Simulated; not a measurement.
# Br8NbLi6, r2SCAN: a self-consistent calculation at fixed positions

Program: an electronic-structure code (development build), plane waves with its own PAW datasets. The cell is a known structure type with other elements put in, then strained and with its atoms displaced. It was generated, and needn't be a real material.

## Input

Lengths are in Å, energies in eV and positions fractional. Keys for the starting density, mixing and convergence are left out.

```yaml
crystal:
  lattice:
    - [-0.107193, 5.519219, 5.433675]
    - [5.270545, -0.057912, 5.384395]
    - [5.197841, 5.397235, 0.014792]
  atoms:
    - { symbol: Br, position: [0.26321, 0.20093, 0.282468] }
    - { symbol: Br, position: [0.735881, 0.761412, 0.751845] }
    - { symbol: Nb, position: [0.98554, 0.015284, 0.009451] }
    - { symbol: Li, position: [0.503201, 0.007366, 0.978837] }
    - { symbol: Li, position: [0.449292, 0.006622, 0.546075] }
    - { symbol: Li, position: [0.99751, 0.472574, 0.506858] }
    - { symbol: Li, position: [0.98907, 0.489606, 0.006011] }
    - { symbol: Li, position: [0.493083, 0.512961, 0.983134] }
    - { symbol: Li, position: [0.023757, 0.999785, 0.502907] }
    - { symbol: Br, position: [0.732277, 0.239393, 0.253749] }
    - { symbol: Br, position: [0.223972, 0.749939, 0.265258] }
    - { symbol: Br, position: [0.233245, 0.75942, 0.74399] }
    - { symbol: Br, position: [0.740632, 0.225492, 0.793828] }
    - { symbol: Br, position: [0.23362, 0.240964, 0.77952] }
    - { symbol: Br, position: [0.776746, 0.75617, 0.237266] }
kpoints:
  mp_grid: { grid: [3, 3, 3], shift: [0.0, 0.0, 0.5] }
magnetization:
  spin_polarized: false
scf:
  occupations: { method: cold, width: 0.0213 }
  lower_state_search: "off"
hamiltonian:
  pseudopotentials: { kind: paw }
  xc: r2scan
basis:
  ecutwfc: 500
```

## Result

- Free energy: -28157.5037 eV per cell, -1877.1669 eV per atom (its zero depends on the PAW datasets)
- Energy extrapolated to zero smearing: -28157.5039 eV per cell
- Valence electrons: 87
- k-points at the start of the run: 14
- Spin: not polarised

Electrons near each atom are the smooth valence density's integral over a sphere (radii in Å: Br 1.40, Nb 1.40, Li 1.40). The spheres may overlap, only waves up to 11 Å⁻¹ are summed, and the values aren't ionic charges.

| Atom | Electrons |
|---|---|
| Br 1 | 6.21 |
| Br 2 | 6.18 |
| Nb 3 | 11.47 |
| Li 4 | 2.72 |
| Li 5 | 2.76 |
| Li 6 | 2.54 |
| Li 7 | 2.57 |
| Li 8 | 2.56 |
| Li 9 | 2.77 |
| Br 10 | 6.23 |
| Br 11 | 6.19 |
| Br 12 | 6.21 |
| Br 13 | 6.26 |
| Br 14 | 6.26 |
| Br 15 | 6.23 |

Long-wave Fourier components of the smooth valence density, as its integral over the cell times exp(-iG·r), in electrons:

| h k l | d, Å | Re | Im |
|---|---|---|---|
| 1 0 0 | 6.331 | 12.1 | 0.01 |
| 0 1 0 | 6.255 | 15.3 | -1.23 |
| 1 1 1 | 6.164 | 12.5 | -0.21 |
| 0 0 1 | 6.144 | 11.9 | 0.50 |
| 1 0 1 | 5.485 | 5.96 | 2.58 |
| 1 1 0 | 5.401 | 5.81 | 0.39 |
| 0 1 1 | 5.285 | 5.48 | -2.22 |
| 2 1 1 | 3.871 | 4.79 | 2.07 |
| 1 -1 0 | 3.871 | 4.31 | -1.39 |
| 0 1 -1 | 3.826 | 4.50 | -1.50 |
| 1 0 -1 | 3.789 | 3.92 | 5.64 |
| 1 2 1 | 3.766 | 4.38 | -0.20 |
| 1 1 2 | 3.744 | 4.47 | -2.57 |
| 2 0 1 | 3.335 | 9.32 | 1.34 |

This state isn't known to be the ground state.
